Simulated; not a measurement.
# Ge2Al2Sr3, a composed functional: a self-consistent calculation at fixed positions

Program: an electronic-structure code (development build), plane waves with its own PAW datasets. The cell is a known structure type with other elements put in, at an estimated volume. It was generated, and needn't be a real material.

## Input

Lengths are in Å, energies in eV and positions fractional. Keys for the starting density, mixing and convergence are left out.

```yaml
crystal:
  lattice:
    - [0.0, 0.0, 4.848031]
    - [4.378329, 0.0, 0.0]
    - [2.189164, 9.705378, -2.424015]
  atoms:
    - { symbol: Ge, position: [0.3584, 0.6416, 0.7168] }
    - { symbol: Ge, position: [0.6416, 0.3584, 0.2832] }
    - { symbol: Al, position: [0.4351, 0.0649, 0.8702] }
    - { symbol: Al, position: [0.5649, 0.9351, 0.1298] }
    - { symbol: Sr, position: [0.0, 0.5, 0.0] }
    - { symbol: Sr, position: [0.1832, 0.8168, 0.3664] }
    - { symbol: Sr, position: [0.8168, 0.1832, 0.6336] }
kpoints:
  mp_grid: { grid: [3, 3, 1], shift: [0, 0, 0] }
magnetization:
  spin_polarized: false
scf:
  occupations: { method: fermi_dirac }
hamiltonian:
  pseudopotentials: { kind: paw }
  xc:
    exchange: pbe
    correlation: pbe
    exx: { coeff: 0.273, omega: 0.247 }
basis:
  ecutwfc: 420
```

## Result

The hybrid ran on the mesh above. Its free energy and density were then corrected to a 4×4×2 mesh, by adding the change that a PBE run showed between the two meshes.

- Free energy: -20312.3912 eV per cell, -2901.7702 eV per atom (its zero depends on the PAW datasets)
- Valence electrons: 64
- k-points at the start of the run: 5
- Spin: not polarised

Electrons near each atom are the smooth valence density's integral over a sphere (radii in Å: Ge 1.40, Al 1.40, Sr 1.40). The spheres may overlap, only waves up to 11 Å⁻¹ are summed, and the values aren't ionic charges.

| Atom | Electrons |
|---|---|
| Ge 1 | 12.88 |
| Ge 2 | 12.88 |
| Al 3 | 2.06 |
| Al 4 | 2.06 |
| Sr 5 | 8.01 |
| Sr 6 | 8.02 |
| Sr 7 | 8.02 |

Long-wave Fourier components of the smooth valence density, as its integral over the cell times exp(-iG·r), in electrons:

| h k l | d, Å | Re | Im |
|---|---|---|---|
| 0 0 1 | 9.705 | -4.99 | 0.00 |
| 0 0 2 | 4.853 | -16.7 | 0.00 |
| 1 0 0 | 4.704 | -5.35 | 0.00 |
| 1 0 -1 | 4.704 | -5.35 | 0.00 |
| 0 1 0 | 4.271 | -13.2 | 0.00 |
| 0 1 1 | 4.271 | -13.2 | 0.00 |
| 1 0 1 | 3.880 | 13.6 | 0.00 |
| 1 0 -2 | 3.880 | 13.6 | 0.00 |
| 0 1 -1 | 3.626 | 3.77 | 0.00 |
| 0 1 2 | 3.626 | 3.77 | 0.00 |
| 1 1 0 | 3.249 | 24.0 | 0.00 |
| 1 -1 -1 | 3.249 | 24.0 | 0.00 |
| 0 0 3 | 3.235 | 24.3 | 0.00 |
| 1 1 -1 | 3.081 | -16.0 | 0.00 |

This state isn't known to be the ground state.
